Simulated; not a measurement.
# Pb2Ti2O6, r2SCAN +U: a self-consistent calculation at fixed positions

Program: an electronic-structure code (development build), plane waves with its own PAW datasets. The cell matches entry 9011193 of the Crystallography Open Database, at 1.034 times its volume per atom.

## Input

Lengths are in Å, energies in eV and positions fractional. Keys for the starting density, mixing and convergence are left out.

```yaml
crystal:
  lattice:
    - [4.0144274, 0.0, 0.0]
    - [0.0, 8.0288548, 0.0]
    - [0.0, 0.0, 4.0144274]
  atoms:
    - { symbol: Pb, position: [0.0, 0.0, 0.0] }
    - { symbol: Pb, position: [0.0, 0.5, 0.0] }
    - { symbol: Ti, position: [0.5, 0.25, 0.5] }
    - { symbol: Ti, position: [0.5, 0.75, 0.5] }
    - { symbol: O, position: [0.5, 0.25, 0.0] }
    - { symbol: O, position: [0.5, 0.75, 0.0] }
    - { symbol: O, position: [0.5, 0.0, 0.5] }
    - { symbol: O, position: [0.5, 0.5, 0.5] }
    - { symbol: O, position: [0.0, 0.25, 0.5] }
    - { symbol: O, position: [0.0, 0.75, 0.5] }
kpoints:
  mp_grid: { grid: [5, 3, 5], shift: [0.5, 0.0, 0.5] }
magnetization:
  spin_polarized: true
scf:
  occupations: { method: cold, width: 0.0296 }
hamiltonian:
  pseudopotentials: { kind: paw }
  xc: r2scan
  hubbard:
    projectors: all-electron-ortho-atomic
    sites: [{ species: Ti, l: d, u_eff: 2.5 }]
basis:
  ecutwfc: 500
```

## Result

- Free energy: -32267.1510 eV per cell, -3226.7151 eV per atom (its zero depends on the PAW datasets)
- Energy extrapolated to zero smearing: -32267.1510 eV per cell
- Valence electrons: 88
- k-points at the start of the run: 12
- Spin: collinear, with every site's spin moment under 0.01 μB

Electrons near each atom are the smooth valence density's integral over a sphere (radii in Å: Pb 1.40, Ti 1.40, O 0.95). The spheres may overlap, only waves up to 11 Å⁻¹ are summed, and the values aren't ionic charges.

| Atom | Electrons |
|---|---|
| Pb 1 | 11.74 |
| Pb 2 | 11.74 |
| Ti 3 | 11.46 |
| Ti 4 | 11.46 |
| O 5 | 5.71 |
| O 6 | 5.71 |
| O 7 | 5.71 |
| O 8 | 5.71 |
| O 9 | 5.71 |
| O 10 | 5.71 |

Long-wave Fourier components of the smooth valence density, as its integral over the cell times exp(-iG·r), in electrons:

| h k l | d, Å | Re | Im |
|---|---|---|---|
| 0 0 1 | 4.014 | -8.61 | 0.00 |
| 0 2 0 | 4.014 | -8.61 | 0.00 |
| 1 0 0 | 4.014 | -8.61 | 0.00 |
| 0 2 1 | 2.839 | 18.8 | 0.00 |
| 0 2 -1 | 2.839 | 18.8 | 0.00 |
| 1 0 1 | 2.839 | 18.8 | 0.00 |
| 1 0 -1 | 2.839 | 18.8 | 0.00 |
| 1 2 0 | 2.839 | 18.8 | 0.00 |
| 1 -2 0 | 2.839 | 18.8 | 0.00 |
| 1 2 1 | 2.318 | 21.7 | 0.00 |
| 1 2 -1 | 2.318 | 21.7 | 0.00 |
| 1 -2 1 | 2.318 | 21.7 | 0.00 |
| 1 -2 -1 | 2.318 | 21.7 | 0.00 |
| 0 0 2 | 2.007 | 36.6 | 0.00 |

This state isn't known to be the ground state.
